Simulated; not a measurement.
# Lu2Ge2Cu2S6, PBEsol with spin-orbit coupling: a self-consistent calculation at fixed positions

Program: an electronic-structure code (development build), plane waves with its own PAW datasets. The cell is a known structure type with other elements put in, at an estimated volume. It was generated, and needn't be a real material.

## Input

Lengths are in Å, energies in eV and positions fractional. Keys for the starting density, mixing and convergence are left out.

```yaml
crystal:
  lattice:
    - [3.753313, 0.0, 0.0]
    - [1.876657, -6.214064, 0.0]
    - [0.0, 0.0, -9.616483]
  atoms:
    - { symbol: Lu, position: [0.0, 0.0, 0.0] }
    - { symbol: Lu, position: [0.0, 0.0, 0.5] }
    - { symbol: Ge, position: [0.74784, 0.50432, 0.75] }
    - { symbol: Ge, position: [0.25216, 0.49568, 0.25] }
    - { symbol: Cu, position: [0.47066, 0.05868, 0.75] }
    - { symbol: Cu, position: [0.52934, 0.94132, 0.25] }
    - { symbol: S, position: [0.36458, 0.27084, 0.9363] }
    - { symbol: S, position: [0.63542, 0.72916, 0.4363] }
    - { symbol: S, position: [0.63542, 0.72916, 0.0637] }
    - { symbol: S, position: [0.36458, 0.27084, 0.5637] }
    - { symbol: S, position: [0.0758, 0.8484, 0.75] }
    - { symbol: S, position: [0.9242, 0.1516, 0.25] }
kpoints:
  mp_grid: { grid: [5, 3, 2], shift: [0.5, 0.5, 0.5] }
magnetization:
  noncollinear: true
  spin_orbit: true
scf:
  occupations: { method: fermi_dirac }
hamiltonian:
  pseudopotentials: { kind: paw_fr }
  xc: pbesol
basis:
  ecutwfc: 420
```

## Result

- Free energy: -56262.0369 eV per cell, -4688.5031 eV per atom (its zero depends on the PAW datasets)
- Energy extrapolated to zero smearing: -56262.0360 eV per cell
- Valence electrons: 152
- k-points at the start of the run: 8
- Spin: spinor wavefunctions, with every site's spin moment under 0.01 μB

Electrons near each atom are the smooth valence density's integral over a sphere (radii in Å: Lu 1.40, Ge 1.40, Cu 1.40, S 1.32). The spheres may overlap, only waves up to 11 Å⁻¹ are summed, and the values aren't ionic charges.

| Atom | Electrons |
|---|---|
| Lu 1 | 23.14 |
| Lu 2 | 23.14 |
| Ge 3 | 12.24 |
| Ge 4 | 12.24 |
| Cu 5 | 19.07 |
| Cu 6 | 19.07 |
| S 7 | 5.42 |
| S 8 | 5.42 |
| S 9 | 5.42 |
| S 10 | 5.42 |
| S 11 | 5.53 |
| S 12 | 5.53 |

Long-wave Fourier components of the smooth valence density, as its integral over the cell times exp(-iG·r), in electrons:

| h k l | d, Å | Re | Im |
|---|---|---|---|
| 0 1 0 | 6.214 | 56.1 | 0.00 |
| 0 1 1 | 5.219 | 11.4 | 0.00 |
| 0 1 -1 | 5.219 | -11.4 | 0.00 |
| 0 0 2 | 4.808 | -11.4 | 0.00 |
| 0 1 2 | 3.803 | 24.8 | 0.00 |
| 0 1 -2 | 3.803 | 24.8 | 0.00 |
| 1 0 0 | 3.593 | 3.78 | 0.00 |
| 1 1 0 | 3.593 | 3.78 | 0.00 |
| 1 0 1 | 3.366 | -7.99 | 0.00 |
| 1 0 -1 | 3.366 | 7.99 | 0.00 |
| 1 1 1 | 3.366 | 7.99 | 0.00 |
| 1 1 -1 | 3.366 | -7.99 | 0.00 |
| 0 2 0 | 3.107 | 63.7 | 0.00 |
| 0 2 1 | 2.957 | 14.6 | 0.00 |

This state isn't known to be the ground state.
